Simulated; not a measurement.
# Ge2O10Zr2Zn2F, r2SCAN: a self-consistent calculation at fixed positions

Program: an electronic-structure code (development build), plane waves with its own PAW datasets. The cell is a crystal's, with a point defect. It was generated, and needn't be a real material.

## Input

Lengths are in Å, energies in eV and positions fractional. Keys for the starting density, mixing and convergence are left out.

```yaml
crystal:
  lattice:
    - [3.400243, 4.412689, 0.003446]
    - [3.411872, -4.421616, -0.028398]
    - [3.119716, -0.028038, -6.660922]
  atoms:
    - { symbol: Ge, position: [0.341576, 0.666533, 0.722889] }
    - { symbol: Ge, position: [0.671067, 0.324149, 0.243773] }
    - { symbol: O, position: [0.270068, 0.883434, 0.903253] }
    - { symbol: O, position: [0.114084, 0.701687, 0.608832] }
    - { symbol: O, position: [0.704753, 0.097482, 0.098791] }
    - { symbol: O, position: [0.891684, 0.290882, 0.407879] }
    - { symbol: Zr, position: [0.324501, 0.661899, 0.242557] }
    - { symbol: Zr, position: [0.683323, 0.331232, 0.749442] }
    - { symbol: O, position: [0.050083, 0.93581, 0.256673] }
    - { symbol: O, position: [0.947448, 0.054353, 0.738839] }
    - { symbol: Zn, position: [0.021862, 0.016668, 0.988147] }
    - { symbol: Zn, position: [0.994465, 0.989964, 0.512998] }
    - { symbol: O, position: [0.621187, 0.734943, 0.60569] }
    - { symbol: O, position: [0.241626, 0.37012, 0.912624] }
    - { symbol: O, position: [0.348129, 0.243492, 0.42219] }
    - { symbol: O, position: [0.761881, 0.647675, 0.077025] }
    - { symbol: F, position: [0.742657, 0.666643, 0.363257] }
kpoints:
  mp_grid: { grid: [4, 4, 3], shift: [0.5, 0.0, 0.0] }
magnetization:
  spin_polarized: false
scf:
  occupations: { method: fermi_dirac }
  lower_state_search: "off"
hamiltonian:
  pseudopotentials: { kind: paw }
  xc: r2scan
basis:
  ecutwfc: 500
```

## Result

- Free energy: -30137.4667 eV per cell, -1772.7922 eV per atom (its zero depends on the PAW datasets)
- Energy extrapolated to zero smearing: -30137.3886 eV per cell
- Valence electrons: 143
- k-points at the start of the run: 24
- Spin: not polarised

Electrons near each atom are the smooth valence density's integral over a sphere (radii in Å: Ge 1.40, O 0.95, Zr 1.40, Zn 1.40, F 0.96). The spheres may overlap, only waves up to 11 Å⁻¹ are summed, and the values aren't ionic charges.

| Atom | Electrons |
|---|---|
| Ge 1 | 16.11 |
| Ge 2 | 14.26 |
| O 3 | 5.69 |
| O 4 | 5.81 |
| O 5 | 5.69 |
| O 6 | 5.69 |
| Zr 7 | 9.39 |
| Zr 8 | 9.38 |
| O 9 | 5.60 |
| O 10 | 5.72 |
| Zn 11 | 12.79 |
| Zn 12 | 12.84 |
| O 13 | 6.13 |
| O 14 | 5.83 |
| O 15 | 5.73 |
| O 16 | 5.75 |
| F 17 | 6.73 |

Long-wave Fourier components of the smooth valence density, as its integral over the cell times exp(-iG·r), in electrons:

| h k l | d, Å | Re | Im |
|---|---|---|---|
| 0 0 1 | 6.649 | -5.64 | -1.86 |
| 1 0 0 | 5.054 | 11.0 | 5.12 |
| 0 1 0 | 5.050 | 5.82 | 5.77 |
| 0 1 1 | 4.957 | -3.70 | -2.50 |
| 1 0 1 | 4.930 | 15.3 | -2.18 |
| 1 -1 0 | 4.417 | 12.2 | -1.57 |
| 1 -1 -1 | 3.692 | 11.6 | 1.15 |
| 1 -1 1 | 3.667 | -18.1 | -1.72 |
| 1 0 -1 | 3.484 | -18.6 | -4.33 |
| 0 1 -1 | 3.472 | 14.8 | -6.98 |
| 1 1 1 | 3.403 | 1.44 | 6.70 |
| 0 1 2 | 3.382 | 39.1 | -3.07 |
| 1 0 2 | 3.364 | 33.4 | 0.09 |
| 0 0 2 | 3.325 | -10.2 | -0.11 |

This state isn't known to be the ground state.
